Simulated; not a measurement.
# Bi2Fe2O12Ba2ReMg, PBE: a self-consistent calculation at fixed positions

Program: an electronic-structure code (development build), plane waves with its own PAW datasets. The cell is a stack of two films. It was generated, and needn't be a real material.

## Input

Lengths are in Å, energies in eV and positions fractional. Keys for the starting density, mixing and convergence are left out.

```yaml
crystal:
  lattice:
    - [5.723987, -0.019457, 0.002773]
    - [2.845032, 4.997149, -0.022364]
    - [0.004895, -0.048083, 10.174368]
  atoms:
    - { symbol: Bi, position: [0.706597, 0.977225, 0.397052] }
    - { symbol: Bi, position: [0.36998, 0.636558, 0.165011] }
    - { symbol: Fe, position: [0.7419, 0.892065, 0.042817] }
    - { symbol: Fe, position: [0.074006, 0.23514, 0.268351] }
    - { symbol: O, position: [0.962141, 0.03514, 0.122812] }
    - { symbol: O, position: [0.197235, 0.856163, 0.367241] }
    - { symbol: O, position: [0.457704, 0.996417, 0.18005] }
    - { symbol: O, position: [0.998978, 0.512599, 0.138811] }
    - { symbol: O, position: [0.261196, 0.329003, 0.407594] }
    - { symbol: O, position: [0.715192, 0.359501, 0.349463] }
    - { symbol: Ba, position: [0.494074, 0.546717, 0.540832] }
    - { symbol: Ba, position: [0.149731, 0.212006, 0.78165] }
    - { symbol: Re, position: [0.489447, 0.544219, 0.898622] }
    - { symbol: O, position: [0.645817, 0.703097, 0.780669] }
    - { symbol: O, position: [0.989517, 0.53551, 0.535443] }
    - { symbol: O, position: [0.996367, 0.049794, 0.533116] }
    - { symbol: O, position: [0.643907, 0.227686, 0.785261] }
    - { symbol: O, position: [0.480073, 0.052188, 0.537144] }
    - { symbol: O, position: [0.178828, 0.702744, 0.783656] }
    - { symbol: Mg, position: [0.817103, 0.878716, 0.662405] }
kpoints:
  mp_grid: { grid: [4, 4, 2], shift: [0.0, 0.0, 0.0] }
magnetization:
  spin_polarized: false
scf:
  occupations: { method: fermi_dirac }
  lower_state_search: "off"
hamiltonian:
  pseudopotentials: { kind: paw }
  xc: pbe
basis:
  ecutwfc: 420
```

## Result

- Free energy: -65240.5098 eV per cell, -3262.0255 eV per atom (its zero depends on the PAW datasets)
- Energy extrapolated to zero smearing: -65240.1717 eV per cell
- Valence electrons: 179
- k-points at the start of the run: 20
- Spin: not polarised

Electrons near each atom are the smooth valence density's integral over a sphere (radii in Å: Bi 1.40, Fe 1.40, O 0.95, Ba 1.40, Re 1.40, Mg 1.40). The spheres may overlap, only waves up to 11 Å⁻¹ are summed, and the values aren't ionic charges.

| Atom | Electrons |
|---|---|
| Bi 1 | 13.20 |
| Bi 2 | 12.67 |
| Fe 3 | 15.32 |
| Fe 4 | 15.79 |
| O 5 | 5.51 |
| O 6 | 5.47 |
| O 7 | 5.54 |
| O 8 | 5.47 |
| O 9 | 5.44 |
| O 10 | 5.62 |
| Ba 11 | 7.54 |
| Ba 12 | 7.35 |
| Re 13 | 13.78 |
| O 14 | 5.63 |
| O 15 | 5.45 |
| O 16 | 5.50 |
| O 17 | 5.64 |
| O 18 | 5.80 |
| O 19 | 5.62 |
| Mg 20 | 9.45 |

Long-wave Fourier components of the smooth valence density, as its integral over the cell times exp(-iG·r), in electrons:

| h k l | d, Å | Re | Im |
|---|---|---|---|
| 0 0 1 | 10.174 | -7.02 | -17.5 |
| 0 0 2 | 5.087 | -9.07 | -0.18 |
| 0 1 0 | 5.007 | 11.4 | 7.42 |
| 1 0 0 | 4.984 | -3.23 | 10.1 |
| 1 1 0 | 4.955 | 2.60 | 7.51 |
| 0 1 -1 | 4.509 | 3.18 | 24.9 |
| 1 0 1 | 4.486 | -19.4 | -9.66 |
| 0 1 1 | 4.475 | -20.9 | 5.58 |
| 1 0 -1 | 4.466 | 1.23 | 13.8 |
| 1 1 -1 | 4.462 | 17.1 | -7.28 |
| 1 1 1 | 4.448 | -3.77 | 3.33 |
| 0 1 -2 | 3.585 | -10.4 | 22.4 |
| 1 0 2 | 3.570 | -4.64 | 4.42 |
| 1 1 -2 | 3.556 | -12.7 | 8.01 |

This state isn't known to be the ground state.
